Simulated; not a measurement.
# Cu2Cr4S8, a composed functional: a self-consistent calculation at fixed positions

Program: an electronic-structure code (development build), plane waves with its own PAW datasets. The cell matches entry 9012141 of the Crystallography Open Database, at 1.023 times its volume per atom.

## Input

Lengths are in Å, energies in eV and positions fractional. Keys for the starting density, mixing and convergence are left out.

```yaml
crystal:
  lattice:
    - [0.0, 4.94204331, 4.94204331]
    - [4.94204331, 0.0, 4.94204331]
    - [4.94204331, 4.94204331, 0.0]
  atoms:
    - { symbol: Cu, position: [0.0, 0.0, 0.0] }
    - { symbol: Cu, position: [0.25, 0.25, 0.25] }
    - { symbol: Cr, position: [0.625, 0.625, 0.625] }
    - { symbol: Cr, position: [0.125, 0.625, 0.625] }
    - { symbol: Cr, position: [0.625, 0.625, 0.125] }
    - { symbol: Cr, position: [0.625, 0.125, 0.625] }
    - { symbol: S, position: [0.383, 0.383, 0.383] }
    - { symbol: S, position: [0.399, 0.867, 0.867] }
    - { symbol: S, position: [0.383, 0.383, 0.851] }
    - { symbol: S, position: [0.867, 0.399, 0.867] }
    - { symbol: S, position: [0.851, 0.383, 0.383] }
    - { symbol: S, position: [0.867, 0.867, 0.867] }
    - { symbol: S, position: [0.383, 0.851, 0.383] }
    - { symbol: S, position: [0.867, 0.867, 0.399] }
kpoints:
  mp_grid: { grid: [3, 3, 3], shift: [0.0, 0.0, 0.0] }
magnetization:
  spin_polarized: false
scf:
  occupations: { method: gaussian, width: 0.0298 }
  lower_state_search: "off"
hamiltonian:
  pseudopotentials: { kind: paw }
  xc:
    exchange: { pbe: { weight: 1.0, kappa: 0.975, mu: 0.2012 } }
    correlation: lda
basis:
  ecutwfc: 420
```

## Result

- Free energy: -34230.2854 eV per cell, -2445.0204 eV per atom (its zero depends on the PAW datasets)
- Energy extrapolated to zero smearing: -34230.2765 eV per cell
- Valence electrons: 142
- k-points at the start of the run: 4
- Spin: not polarised

Electrons near each atom are the smooth valence density's integral over a sphere (radii in Å: Cu 1.40, Cr 1.40, S 1.32). The spheres may overlap, only waves up to 11 Å⁻¹ are summed, and the values aren't ionic charges.

| Atom | Electrons |
|---|---|
| Cu 1 | 18.83 |
| Cu 2 | 18.83 |
| Cr 3 | 13.50 |
| Cr 4 | 13.50 |
| Cr 5 | 13.50 |
| Cr 6 | 13.50 |
| S 7 | 5.48 |
| S 8 | 5.48 |
| S 9 | 5.48 |
| S 10 | 5.48 |
| S 11 | 5.48 |
| S 12 | 5.48 |
| S 13 | 5.48 |
| S 14 | 5.48 |

Long-wave Fourier components of the smooth valence density, as its integral over the cell times exp(-iG·r), in electrons:

| h k l | d, Å | Re | Im |
|---|---|---|---|
| 0 0 1 | 5.707 | -1.93 | 1.93 |
| 0 1 0 | 5.707 | -1.93 | 1.93 |
| 1 0 0 | 5.707 | -1.93 | 1.93 |
| 1 1 1 | 5.707 | -1.93 | -1.93 |
| 0 1 -1 | 3.495 | 31.1 | 0.00 |
| 1 0 -1 | 3.495 | 31.1 | 0.00 |
| 1 1 2 | 3.495 | 31.1 | 0.00 |
| 1 2 1 | 3.495 | 31.1 | 0.00 |
| 1 -1 0 | 3.495 | 31.1 | 0.00 |
| 2 1 1 | 3.495 | 31.1 | 0.00 |
| 0 1 2 | 2.980 | 27.3 | 27.3 |
| 0 2 1 | 2.980 | 27.3 | 27.3 |
| 1 0 2 | 2.980 | 27.3 | 27.3 |
| 1 1 -1 | 2.980 | 27.3 | -27.3 |

This state isn't known to be the ground state.
